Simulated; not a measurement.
# Co4Ge3Lu4, a composed functional: a self-consistent calculation at fixed positions

Program: an electronic-structure code (development build), plane waves with its own PAW datasets. The cell is a crystal's, with a point defect. It was generated, and needn't be a real material.

## Input

Lengths are in Å, energies in eV and positions fractional. Keys for the starting density, mixing and convergence are left out.

```yaml
crystal:
  lattice:
    - [6.835052, 0.036262, 0.0099]
    - [0.022477, 4.2737, -0.008422]
    - [0.010525, -0.014446, 7.289972]
  atoms:
    - { symbol: Co, position: [0.166226, 0.207143, 0.565855] }
    - { symbol: Co, position: [0.289947, 0.825358, 0.107625] }
    - { symbol: Co, position: [0.650679, 0.215109, 0.8876] }
    - { symbol: Co, position: [0.909041, 0.856092, 0.462651] }
    - { symbol: Ge, position: [0.75437, 0.767019, 0.110037] }
    - { symbol: Ge, position: [0.288518, 0.213534, 0.872918] }
    - { symbol: Ge, position: [0.205811, 0.769051, 0.393908] }
    - { symbol: Lu, position: [0.514031, 0.278146, 0.308522] }
    - { symbol: Lu, position: [0.052106, 0.693956, 0.802905] }
    - { symbol: Lu, position: [0.978956, 0.308159, 0.173514] }
    - { symbol: Lu, position: [0.472452, 0.757188, 0.675942] }
kpoints:
  mp_grid: { grid: [3, 4, 3], shift: [0.5, 0.5, 0.0] }
magnetization:
  spin_polarized: false
scf:
  occupations: { method: cold, width: 0.286 }
  lower_state_search: "off"
hamiltonian:
  pseudopotentials: { kind: paw }
  xc: { exchange: r2scan, correlation: pbesol }
basis:
  ecutwfc: 500
```

## Result

- Free energy: -92488.0803 eV per cell, -8408.0073 eV per atom (its zero depends on the PAW datasets)
- Energy extrapolated to zero smearing: -92488.1198 eV per cell
- Valence electrons: 210
- k-points at the start of the run: 18
- Spin: not polarised

Electrons near each atom are the smooth valence density's integral over a sphere (radii in Å: Co 1.39, Ge 1.40, Lu 1.40). The spheres may overlap, only waves up to 11 Å⁻¹ are summed, and the values aren't ionic charges.

| Atom | Electrons |
|---|---|
| Co 1 | 16.86 |
| Co 2 | 16.79 |
| Co 3 | 16.40 |
| Co 4 | 16.71 |
| Ge 5 | 13.12 |
| Ge 6 | 13.41 |
| Ge 7 | 13.73 |
| Lu 8 | 22.77 |
| Lu 9 | 23.00 |
| Lu 10 | 23.00 |
| Lu 11 | 22.92 |

Long-wave Fourier components of the smooth valence density, as its integral over the cell times exp(-iG·r), in electrons:

| h k l | d, Å | Re | Im |
|---|---|---|---|
| 0 0 1 | 7.290 | 2.88 | -3.44 |
| 1 0 0 | 6.835 | 8.06 | -26.0 |
| 1 0 1 | 4.993 | 12.9 | 5.89 |
| 1 0 -1 | 4.979 | -13.0 | 18.5 |
| 0 1 0 | 4.274 | 11.1 | 8.16 |
| 0 1 -1 | 3.693 | 14.3 | -12.2 |
| 0 1 1 | 3.680 | -29.1 | -9.18 |
| 0 0 2 | 3.645 | -20.2 | 0.35 |
| 1 1 0 | 3.641 | 2.98 | 8.31 |
| 1 -1 0 | 3.606 | -12.8 | -16.2 |
| 2 0 0 | 3.417 | 22.0 | -9.10 |
| 1 1 -1 | 3.260 | -2.33 | 6.65 |
| 1 1 1 | 3.255 | -9.78 | -14.6 |
| 1 -1 1 | 3.239 | -32.5 | -3.10 |

This state isn't known to be the ground state.
